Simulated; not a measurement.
# F12Cu2Pd2, LDA +U: a self-consistent calculation at fixed positions

Program: an electronic-structure code (development build), plane waves with its own PAW datasets. The cell is a slab in vacuum. It was generated, and needn't be a real material.

## Input

Lengths are in Å, energies in eV and positions fractional. Keys for the starting density, mixing and convergence are left out.

```yaml
crystal:
  lattice:
    - [4.984422, 0.0, 0.0]
    - [0.299009, 10.045071, 0.0]
    - [0.0, 0.0, 20.70022295]
  atoms:
    - { symbol: F, position: [0.861002, 0.223063, 0.55930852] }
    - { symbol: F, position: [0.58099, 0.910808, 0.46408641] }
    - { symbol: Cu, position: [0.688207, 0.070612, 0.51349121], spin: 1.0 }
    - { symbol: Cu, position: [0.205957, 0.577352, 0.51228865], spin: -1.0 }
    - { symbol: F, position: [0.908865, 0.156315, 0.43173609] }
    - { symbol: F, position: [0.539761, 0.984218, 0.5893764] }
    - { symbol: F, position: [0.500086, 0.459946, 0.53608227] }
    - { symbol: F, position: [0.916418, 0.69326, 0.49514782] }
    - { symbol: F, position: [0.369765, 0.188311, 0.49102927] }
    - { symbol: F, position: [0.041684, 0.955119, 0.53496366] }
    - { symbol: F, position: [0.068962, 0.411552, 0.46005583] }
    - { symbol: F, position: [0.338535, 0.748978, 0.56428741] }
    - { symbol: F, position: [0.006993, 0.482865, 0.58684216] }
    - { symbol: F, position: [0.40568, 0.660087, 0.43677148] }
    - { symbol: Pd, position: [0.220212, 0.250969, 0.4106236], spin: 1.0 }
    - { symbol: Pd, position: [0.743852, 0.756989, 0.42516562], spin: -1.0 }
kpoints:
  mp_grid: { grid: [4, 2, 1], shift: [0.5, 0.0, 0.0] }
magnetization:
  spin_polarized: true
scf:
  occupations: { method: fermi_dirac }
  lower_state_search: "off"
hamiltonian:
  pseudopotentials: { kind: paw }
  xc: lda
  hubbard:
    projectors: all-electron-ortho-atomic
    sites: [{ species: Cu, l: d, u: 1.94, j: 0.87 }]
efield:
  axis: 3
  dipole_correction: true
basis:
  ecutwfc: 420
```

## Result

- Free energy: -36296.8406 eV per cell, -2268.5525 eV per atom (its zero depends on the PAW datasets)
- Energy extrapolated to zero smearing: -36296.6185 eV per cell
- Valence electrons: 158
- k-points at the start of the run: 4
- Spin: collinear
- Total spin moment of the cell: about -2.0 μB

Electrons near each atom are the smooth valence density's integral over a sphere (radii in Å: F 0.96, Cu 1.40, Pd 1.40). The spheres may overlap, only waves up to 11 Å⁻¹ are summed, and the values aren't ionic charges. The spin moments are the program's own, from other spheres that don't overlap.

| Atom | Electrons | Spin moment, μB |
|---|---|---|
| F 1 | 6.43 | -0.50 |
| F 2 | 6.66 | 0.09 |
| Cu 3 | 18.52 | -0.77 |
| Cu 4 | 18.72 | -0.73 |
| F 5 | 6.65 | 0.11 |
| F 6 | 6.42 | -0.53 |
| F 7 | 6.48 | -0.39 |
| F 8 | 6.74 | 0.08 |
| F 9 | 6.62 | 0.09 |
| F 10 | 6.42 | -0.51 |
| F 11 | 6.59 | 0.10 |
| F 12 | 6.40 | -0.56 |
| F 13 | 6.39 | -0.58 |
| F 14 | 6.64 | 0.09 |
| Pd 15 | 17.27 | 0.76 |
| Pd 16 | 17.56 | 0.69 |

Long-wave Fourier components of the smooth valence density, as its integral over the cell times exp(-iG·r), in electrons:

| h k l | d, Å | Re | Im |
|---|---|---|---|
| 0 0 1 | 20.700 | -147 | -7.91 |
| 0 0 2 | 10.350 | 117 | 12.8 |
| 0 1 0 | 10.045 | 2.36 | 1.07 |
| 0 1 1 | 9.037 | -4.06 | -1.58 |
| 0 1 -1 | 9.037 | -0.17 | -2.04 |
| 0 1 2 | 7.208 | 4.04 | 3.18 |
| 0 1 -2 | 7.208 | -1.08 | 4.01 |
| 0 0 3 | 6.900 | -77.5 | -12.8 |
| 0 1 3 | 5.688 | -1.90 | -4.76 |
| 0 1 -3 | 5.688 | 0.53 | -5.84 |
| 0 0 4 | 5.175 | 37.7 | 8.06 |
| 0 2 0 | 5.022 | -7.60 | -27.2 |
| 1 0 0 | 4.982 | 2.61 | -2.42 |
| 0 2 1 | 4.881 | 2.98 | 48.3 |

This state isn't known to be the ground state.
